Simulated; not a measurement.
# NdBi4O8Br2, PBE: a self-consistent calculation at fixed positions

Program: an electronic-structure code (development build), plane waves with its own PAW datasets. The cell is a crystal's, with a point defect. It was generated, and needn't be a real material.

## Input

Lengths are in Å, energies in eV and positions fractional. Keys for the starting density, mixing and convergence are left out.

```yaml
crystal:
  lattice:
    - [7.774133, 0.242898, -0.267979]
    - [0.121449, 3.925076, 0.020472]
    - [-0.314513, 0.048055, 9.882117]
  atoms:
    - { symbol: Nd, position: [0.515151, 0.009323, 0.998509] }
    - { symbol: Bi, position: [0.245714, 0.548601, 0.685929] }
    - { symbol: Bi, position: [0.71234, 0.534719, 0.717531] }
    - { symbol: Bi, position: [0.283602, 0.473894, 0.264678] }
    - { symbol: Bi, position: [0.770387, 0.509321, 0.259933] }
    - { symbol: O, position: [0.26527, 0.007905, 0.859226] }
    - { symbol: O, position: [0.765431, 0.024579, 0.825035] }
    - { symbol: O, position: [0.989136, 0.466607, 0.837457] }
    - { symbol: O, position: [0.519544, 0.498141, 0.853605] }
    - { symbol: O, position: [0.259863, 0.016282, 0.171032] }
    - { symbol: O, position: [0.754465, 0.996354, 0.17128] }
    - { symbol: O, position: [0.997528, 0.472923, 0.165673] }
    - { symbol: O, position: [0.487004, 0.579509, 0.167172] }
    - { symbol: Br, position: [0.992606, 0.960614, 0.503463] }
    - { symbol: Br, position: [0.515318, 0.98846, 0.507963] }
kpoints:
  mp_grid: { grid: [3, 5, 2], shift: [0.0, 0.0, 0.5] }
magnetization:
  spin_polarized: false
scf:
  occupations: { method: fermi_dirac }
  lower_state_search: "off"
hamiltonian:
  pseudopotentials: { kind: paw }
  xc: pbe
basis:
  ecutwfc: 420
```

## Result

- Free energy: -67016.3086 eV per cell, -4467.7539 eV per atom (its zero depends on the PAW datasets)
- Energy extrapolated to zero smearing: -67015.9785 eV per cell
- Valence electrons: 136
- k-points at the start of the run: 15
- Spin: not polarised

Electrons near each atom are the smooth valence density's integral over a sphere (radii in Å: Nd 1.40, Bi 1.40, O 0.95, Br 1.40). The spheres may overlap, only waves up to 11 Å⁻¹ are summed, and the values aren't ionic charges.

| Atom | Electrons |
|---|---|
| Nd 1 | 11.42 |
| Bi 2 | 12.42 |
| Bi 3 | 12.78 |
| Bi 4 | 12.99 |
| Bi 5 | 12.91 |
| O 6 | 5.42 |
| O 7 | 5.50 |
| O 8 | 5.28 |
| O 9 | 5.65 |
| O 10 | 5.59 |
| O 11 | 5.64 |
| O 12 | 5.50 |
| O 13 | 5.72 |
| Br 14 | 6.04 |
| Br 15 | 6.07 |

Long-wave Fourier components of the smooth valence density, as its integral over the cell times exp(-iG·r), in electrons:

| h k l | d, Å | Re | Im |
|---|---|---|---|
| 0 0 1 | 9.865 | 14.1 | -1.80 |
| 1 0 0 | 7.750 | -15.7 | 2.58 |
| 1 0 -1 | 6.302 | -8.84 | 3.61 |
| 1 0 1 | 5.906 | -12.9 | 1.10 |
| 0 0 2 | 4.932 | -39.8 | -8.28 |
| 1 0 -2 | 4.293 | -3.96 | -3.31 |
| 1 0 2 | 4.041 | -9.66 | -2.90 |
| 0 1 0 | 3.919 | -20.7 | 3.94 |
| 2 0 0 | 3.875 | -20.0 | 2.73 |
| 2 0 -1 | 3.692 | -3.63 | -0.27 |
| 0 1 1 | 3.659 | 4.65 | -2.47 |
| 0 1 -1 | 3.626 | 10.1 | -4.72 |
| 1 1 0 | 3.589 | -6.81 | -2.68 |
| 2 0 1 | 3.528 | 18.4 | 2.17 |

This state isn't known to be the ground state.
